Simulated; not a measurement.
# Sr4Mo2V2O12, PBE +U: a self-consistent calculation at fixed positions

Program: an electronic-structure code (development build), plane waves with its own PAW datasets. The cell is a known structure type with other elements put in, at an estimated volume. It was generated, and needn't be a real material.

## Input

Lengths are in Å, energies in eV and positions fractional. Keys for the starting density, mixing and convergence are left out.

```yaml
crystal:
  lattice:
    - [5.59283385, 5.59283385, 0.0]
    - [-5.59283385, 5.59283385, 0.0]
    - [2.79641643, 2.79641643, -3.96799201]
  atoms:
    - { symbol: Sr, position: [0.0, 0.75, 0.5], spin: 0.0 }
    - { symbol: Sr, position: [0.5, 0.25, 0.5], spin: 0.0 }
    - { symbol: Sr, position: [0.0, 0.25, 0.5], spin: 0.0 }
    - { symbol: Sr, position: [0.5, 0.75, 0.5], spin: 0.0 }
    - { symbol: Mo, position: [0.0, 0.5, 0.0], spin: 2.0 }
    - { symbol: Mo, position: [0.5, 0.0, 0.0], spin: 2.0 }
    - { symbol: V, position: [0.0, 0.0, 0.0], spin: 2.0 }
    - { symbol: V, position: [0.5, 0.5, 0.0], spin: 2.0 }
    - { symbol: O, position: [0.235, 0.0, 0.53], spin: 0.0 }
    - { symbol: O, position: [0.735, 0.5, 0.53], spin: 0.0 }
    - { symbol: O, position: [0.265, 0.5, 0.47], spin: 0.0 }
    - { symbol: O, position: [0.765, 0.0, 0.47], spin: 0.0 }
    - { symbol: O, position: [0.248, 0.0, 0.0], spin: 0.0 }
    - { symbol: O, position: [0.748, 0.5, 0.0], spin: 0.0 }
    - { symbol: O, position: [0.0, 0.248, 0.0], spin: 0.0 }
    - { symbol: O, position: [0.5, 0.748, 0.0], spin: 0.0 }
    - { symbol: O, position: [0.252, 0.5, 0.0], spin: 0.0 }
    - { symbol: O, position: [0.752, 0.0, 0.0], spin: 0.0 }
    - { symbol: O, position: [0.0, 0.752, 0.0], spin: 0.0 }
    - { symbol: O, position: [0.5, 0.252, 0.0], spin: 0.0 }
kpoints:
  mp_grid: { grid: [3, 3, 5], shift: [0.5, 0.0, 0.5] }
magnetization:
  spin_polarized: true
scf:
  occupations: { method: fermi_dirac }
hamiltonian:
  pseudopotentials: { kind: paw }
  xc: pbe
  hubbard:
    projectors: all-electron-ortho-atomic
    sites: [{ species: V, l: d, u_eff: 6.98 }]
basis:
  ecutwfc: 420
```

## Result

- Free energy: -36733.7425 eV per cell, -1836.6871 eV per atom (its zero depends on the PAW datasets)
- Energy extrapolated to zero smearing: -36733.6447 eV per cell
- Valence electrons: 166
- k-points at the start of the run: 23 (the crystal's symmetry wasn't imposed)
- Spin: collinear
- Total spin moment of the cell: about 2.1 μB

Electrons near each atom are the smooth valence density's integral over a sphere (radii in Å: Sr 1.40, Mo 1.40, V 1.40, O 0.95). The spheres may overlap, only waves up to 11 Å⁻¹ are summed, and the values aren't ionic charges. The spin moments are the program's own, from other spheres that don't overlap.

| Atom | Electrons | Spin moment, μB |
|---|---|---|
| Sr 1 | 8.03 | 0.00 |
| Sr 2 | 8.03 | 0.00 |
| Sr 3 | 8.03 | 0.00 |
| Sr 4 | 8.03 | 0.00 |
| Mo 5 | 13.06 | -0.46 |
| Mo 6 | 13.06 | -0.46 |
| V 7 | 13.41 | 1.40 |
| V 8 | 13.41 | 1.40 |
| O 9 | 5.74 | -0.01 |
| O 10 | 5.74 | -0.01 |
| O 11 | 5.74 | -0.01 |
| O 12 | 5.74 | -0.01 |
| O 13 | 5.74 | -0.01 |
| O 14 | 5.74 | -0.01 |
| O 15 | 5.74 | -0.01 |
| O 16 | 5.74 | -0.01 |
| O 17 | 5.74 | -0.01 |
| O 18 | 5.74 | -0.01 |
| O 19 | 5.74 | -0.01 |
| O 20 | 5.74 | -0.01 |

Long-wave Fourier components of the smooth valence density, as its integral over the cell times exp(-iG·r), in electrons:

| h k l | d, Å | Re | Im |
|---|---|---|---|
| 1 1 0 | 4.572 | 2.49 | 0.00 |
| 1 -1 0 | 4.572 | 2.49 | 0.00 |
| 1 1 1 | 4.572 | 2.49 | 0.00 |
| 1 -1 1 | 4.572 | 2.49 | 0.00 |
| 0 0 1 | 3.968 | 34.8 | 0.00 |
| 0 2 0 | 3.955 | 34.5 | 0.00 |
| 2 0 1 | 3.955 | 34.5 | 0.00 |
| 2 1 1 | 3.537 | 0.07 | 0.00 |
| 2 -1 1 | 3.537 | -0.07 | 0.00 |
| 1 2 0 | 3.231 | 0.06 | 0.00 |
| 1 -2 0 | 3.231 | -0.06 | 0.00 |
| 1 2 1 | 3.231 | 0.06 | 0.00 |
| 1 -2 1 | 3.231 | -0.06 | 0.00 |
| 2 0 0 | 2.801 | 29.6 | 0.00 |

This state isn't known to be the ground state.
